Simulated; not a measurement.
# O3Bi2K2, PBEsol: a self-consistent calculation at fixed positions

Program: an electronic-structure code (development build), plane waves with its own PAW datasets. The cell is a crystal's, with a point defect. It was generated, and needn't be a real material.

## Input

Lengths are in Å, energies in eV and positions fractional. Keys for the starting density, mixing and convergence are left out.

```yaml
crystal:
  lattice:
    - [3.949442, 3.976899, -0.006932]
    - [3.947089, -3.974567, 6.9e-05]
    - [3.451949, 0.00536, -4.92974]
  atoms:
    - { symbol: O, position: [0.515378, 0.890877, 0.737467] }
    - { symbol: O, position: [0.508791, 0.08236, 0.273931] }
    - { symbol: O, position: [0.88695, 0.519966, 0.227649] }
    - { symbol: Bi, position: [0.157176, 0.847782, 0.724747] }
    - { symbol: Bi, position: [0.866761, 0.0901, 0.256179] }
    - { symbol: K, position: [0.553587, 0.331872, 0.805715] }
    - { symbol: K, position: [0.420856, 0.621439, 0.224315] }
kpoints:
  mp_grid: { grid: [4, 4, 4], shift: [0.5, 0.0, 0.0] }
magnetization:
  spin_polarized: false
scf:
  occupations: { method: cold, width: 0.0832 }
  lower_state_search: "off"
hamiltonian:
  pseudopotentials: { kind: paw }
  xc: pbesol
basis:
  ecutwfc: 420
```

## Result

- Free energy: -29197.8525 eV per cell, -4171.1218 eV per atom (its zero depends on the PAW datasets)
- Energy extrapolated to zero smearing: -29197.8523 eV per cell
- Valence electrons: 66
- k-points at the start of the run: 32
- Spin: not polarised

Electrons near each atom are the smooth valence density's integral over a sphere (radii in Å: O 0.95, Bi 1.40, K 1.40). The spheres may overlap, only waves up to 11 Å⁻¹ are summed, and the values aren't ionic charges.

| Atom | Electrons |
|---|---|
| O 1 | 5.60 |
| O 2 | 5.67 |
| O 3 | 5.46 |
| Bi 4 | 12.83 |
| Bi 5 | 12.86 |
| K 6 | 7.89 |
| K 7 | 7.89 |

Long-wave Fourier components of the smooth valence density, as its integral over the cell times exp(-iG·r), in electrons:

| h k l | d, Å | Re | Im |
|---|---|---|---|
| 0 1 0 | 5.017 | 11.4 | 3.48 |
| 1 0 0 | 5.015 | -5.51 | 2.32 |
| 0 0 1 | 4.927 | 0.81 | -5.79 |
| 1 0 1 | 4.724 | 12.7 | -3.75 |
| 0 1 1 | 4.717 | -15.2 | 1.41 |
| 1 -1 0 | 3.976 | -10.7 | -2.19 |
| 1 1 1 | 3.929 | 1.26 | 3.49 |
| 1 1 0 | 3.232 | 14.1 | 1.45 |
| 1 -1 1 | 3.097 | 17.9 | -1.55 |
| 1 -1 -1 | 3.091 | -14.9 | 0.64 |
| 1 1 2 | 2.933 | -15.7 | -1.06 |
| 0 1 -1 | 2.925 | 3.58 | -4.79 |
| 1 0 -1 | 2.922 | -12.5 | 5.59 |
| 2 0 1 | 2.796 | 26.4 | -0.68 |

This state isn't known to be the ground state.
